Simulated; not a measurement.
# Fe2Br4, r2SCAN +U: a self-consistent calculation at fixed positions

Program: an electronic-structure code (development build), plane waves with its own PAW datasets. The cell is strained, with displaced atoms. It was generated, and needn't be a real material.

## Input

Lengths are in Å, energies in eV and positions fractional. Keys for the starting density, mixing and convergence are left out.

```yaml
crystal:
  lattice:
    - [5.69099, 3.291604, 0.023915]
    - [-1.861753, 3.230561, 0.015996]
    - [3.782901, 0.06475, 6.20961]
  atoms:
    - { symbol: Fe, position: [0.97198, 0.93378, 0.997301] }
    - { symbol: Fe, position: [0.495515, 0.450005, 0.984441] }
    - { symbol: Br, position: [0.211235, 0.127063, 0.229216] }
    - { symbol: Br, position: [0.745631, 0.589403, 0.155709] }
    - { symbol: Br, position: [0.245744, 0.405344, 0.804309] }
    - { symbol: Br, position: [0.807228, 0.857432, 0.724942] }
kpoints:
  mp_grid: { grid: [3, 5, 3], shift: [0.5, 0.0, 0.5] }
magnetization:
  spin_polarized: false
scf:
  occupations: { method: fermi_dirac }
  lower_state_search: "off"
hamiltonian:
  pseudopotentials: { kind: paw }
  xc: r2scan
  hubbard:
    projectors: all-electron-ortho-atomic
    sites: [{ species: Br, l: p, u_eff: 1.0 }]
basis:
  ecutwfc: 500
```

## Result

- Free energy: -20142.2683 eV per cell, -3357.0447 eV per atom (its zero depends on the PAW datasets)
- Energy extrapolated to zero smearing: -20142.2654 eV per cell
- Valence electrons: 60
- k-points at the start of the run: 23
- Spin: not polarised

Electrons near each atom are the smooth valence density's integral over a sphere (radii in Å: Fe 1.40, Br 1.40). The spheres may overlap, only waves up to 11 Å⁻¹ are summed, and the values aren't ionic charges.

| Atom | Electrons |
|---|---|
| Fe 1 | 15.83 |
| Fe 2 | 15.26 |
| Br 3 | 6.10 |
| Br 4 | 6.44 |
| Br 5 | 6.22 |
| Br 6 | 6.08 |

Eigenvalues of the Hubbard occupation matrices (for one spin):

- Br 3 4p: 0.87 0.91 0.92
- Br 4 4p: 0.82 0.89 0.93
- Br 5 4p: 0.84 0.90 0.93
- Br 6 4p: 0.88 0.90 0.93

Long-wave Fourier components of the smooth valence density, as the integral over the cell of the density times exp(-iG·r), in electrons:

| h k l | d, Å | Re | Im |
|---|---|---|---|
| 0 0 1 | 6.205 | 33.8 | 2.30 |
| 1 0 1 | 5.827 | -0.97 | 1.55 |
| 1 0 0 | 5.792 | 3.05 | 1.89 |
| 0 1 0 | 3.579 | -1.75 | 1.35 |
| 0 1 -1 | 3.562 | -1.57 | 2.36 |
| 1 0 2 | 3.513 | 3.76 | 1.00 |
| 1 0 -1 | 3.490 | 0.26 | 2.04 |
| 2 0 1 | 3.287 | 16.3 | 5.53 |
| 1 1 0 | 3.245 | 14.0 | 10.5 |
| 1 -1 1 | 3.241 | 17.2 | -5.44 |
| 0 0 2 | 3.103 | 13.8 | 0.04 |
| 2 0 2 | 2.913 | 28.7 | 8.76 |
| 2 0 0 | 2.896 | 11.9 | 4.75 |
| 1 1 1 | 2.889 | 9.51 | 9.79 |

This state isn't known to be the ground state. Spin polarisation was switched off, and a magnetic state may lie much lower.
